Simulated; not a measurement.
# VTiO2, a composed functional: a self-consistent calculation at fixed positions

Program: an electronic-structure code (development build), plane waves with its own PAW datasets. The cell is a known structure type with other elements put in, at an estimated volume. It was generated, and needn't be a real material.

## Input

Lengths are in Å, energies in eV and positions fractional. Keys for the starting density, mixing and convergence are left out.

```yaml
crystal:
  lattice:
    - [0.71291031, -2.89154632, 0.0]
    - [0.71291031, -1.35788639, -2.55287975]
    - [5.50758222, 2.89154632, 0.0]
  atoms:
    - { symbol: V, position: [0.0, 0.0, 0.0] }
    - { symbol: Ti, position: [0.0, 0.5, 0.5] }
    - { symbol: O, position: [0.222, 0.889, 0.333] }
    - { symbol: O, position: [0.778, 0.111, 0.667] }
kpoints:
  mp_grid: { grid: [7, 7, 3], shift: [0.5, 0.0, 0.5] }
magnetization:
  spin_polarized: false
scf:
  occupations: { method: fermi_dirac }
  lower_state_search: "off"
hamiltonian:
  pseudopotentials: { kind: paw }
  xc: { exchange: r2scan, correlation: pbesol }
basis:
  ecutwfc: 500
```

## Result

- Free energy: -6572.0969 eV per cell, -1643.0242 eV per atom (its zero depends on the PAW datasets)
- Energy extrapolated to zero smearing: -6572.0319 eV per cell
- Valence electrons: 37
- k-points at the start of the run: 44
- Spin: not polarised

Electrons near each atom are the smooth valence density's integral over a sphere (radii in Å: V 1.40, Ti 1.40, O 0.95). The spheres may overlap, only waves up to 11 Å⁻¹ are summed, and the values aren't ionic charges.

| Atom | Electrons |
|---|---|
| V 1 | 12.18 |
| Ti 2 | 11.91 |
| O 3 | 5.88 |
| O 4 | 5.88 |

Long-wave Fourier components of the smooth valence density, as its integral over the cell times exp(-iG·r), in electrons:

| h k l | d, Å | Re | Im |
|---|---|---|---|
| 0 0 1 | 5.978 | -4.38 | 0.00 |
| 0 0 2 | 2.989 | 11.2 | 0.00 |
| 0 1 0 | 2.553 | 7.00 | 0.00 |
| 1 1 0 | 2.553 | 7.00 | 0.00 |
| 1 0 -1 | 2.553 | 7.02 | 0.00 |
| 1 0 0 | 2.479 | 14.5 | 0.00 |
| 1 1 -1 | 2.479 | 14.5 | 0.00 |
| 0 1 1 | 2.479 | 14.5 | 0.00 |
| 0 1 -1 | 2.236 | 5.25 | 0.00 |
| 1 0 -2 | 2.236 | 5.26 | 0.00 |
| 1 1 1 | 2.236 | 5.25 | 0.00 |
| 1 0 1 | 2.094 | -5.28 | 0.00 |
| 1 1 -2 | 2.094 | -5.29 | 0.00 |
| 0 1 2 | 2.094 | -5.29 | 0.00 |

This state isn't known to be the ground state.
